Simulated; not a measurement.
# GeRb2F6, PBE: a self-consistent calculation at fixed positions

Program: an electronic-structure code (development build), plane waves with its own PAW datasets. The cell is a known structure type with other elements put in, then strained and with its atoms displaced. It was generated, and needn't be a real material.

## Input

Lengths are in Å, energies in eV and positions fractional. Keys for the starting density, mixing and convergence are left out.

```yaml
crystal:
  lattice:
    - [-0.000162, 4.41787, 4.410858]
    - [4.415159, -0.006917, 4.417613]
    - [4.420981, 4.430448, -0.012739]
  atoms:
    - { symbol: Ge, position: [0.997108, 0.001423, 0.000877] }
    - { symbol: Rb, position: [0.247624, 0.256188, 0.24414] }
    - { symbol: Rb, position: [0.749381, 0.75163, 0.75074] }
    - { symbol: F, position: [0.801718, 0.197944, 0.202117] }
    - { symbol: F, position: [0.206215, 0.796846, 0.202573] }
    - { symbol: F, position: [0.199973, 0.797897, 0.799788] }
    - { symbol: F, position: [0.796975, 0.203421, 0.797488] }
    - { symbol: F, position: [0.199919, 0.199658, 0.803966] }
    - { symbol: F, position: [0.800434, 0.801721, 0.199868] }
kpoints:
  mp_grid: { grid: [4, 4, 4], shift: [0.0, 0.5, 0.0] }
magnetization:
  spin_polarized: false
scf:
  occupations: { method: gaussian, width: 0.0224 }
  lower_state_search: "off"
hamiltonian:
  pseudopotentials: { kind: paw }
  xc: pbe
basis:
  ecutwfc: 420
```

## Result

- Free energy: -15687.7385 eV per cell, -1743.0821 eV per atom (its zero depends on the PAW datasets)
- Energy extrapolated to zero smearing: -15687.7385 eV per cell
- Valence electrons: 74
- k-points at the start of the run: 32
- Spin: not polarised

Electrons near each atom are the smooth valence density's integral over a sphere (radii in Å: Ge 1.40, Rb 1.40, F 0.96). The spheres may overlap, only waves up to 11 Å⁻¹ are summed, and the values aren't ionic charges.

| Atom | Electrons |
|---|---|
| Ge 1 | 15.75 |
| Rb 2 | 7.43 |
| Rb 3 | 7.43 |
| F 4 | 6.77 |
| F 5 | 6.74 |
| F 6 | 6.76 |
| F 7 | 6.76 |
| F 8 | 6.76 |
| F 9 | 6.78 |

Long-wave Fourier components of the smooth valence density, as its integral over the cell times exp(-iG·r), in electrons:

| h k l | d, Å | Re | Im |
|---|---|---|---|
| 0 0 1 | 5.118 | 23.9 | -0.14 |
| 0 1 0 | 5.109 | 23.4 | -0.05 |
| 1 0 0 | 5.099 | 23.5 | 0.12 |
| 1 1 1 | 5.099 | 23.0 | -0.07 |
| 1 0 1 | 4.428 | 13.9 | -0.37 |
| 1 1 0 | 4.421 | 14.3 | 0.30 |
| 0 1 1 | 4.418 | 14.2 | -0.35 |
| 0 1 -1 | 3.135 | 11.4 | -0.24 |
| 1 1 2 | 3.129 | 11.1 | -0.06 |
| 1 0 -1 | 3.127 | 11.6 | -0.05 |
| 1 -1 0 | 3.125 | 11.2 | 0.85 |
| 1 2 1 | 3.123 | 11.4 | -0.33 |
| 2 1 1 | 3.121 | 11.1 | 0.63 |
| 1 0 2 | 2.674 | 6.97 | -0.01 |

This state isn't known to be the ground state.
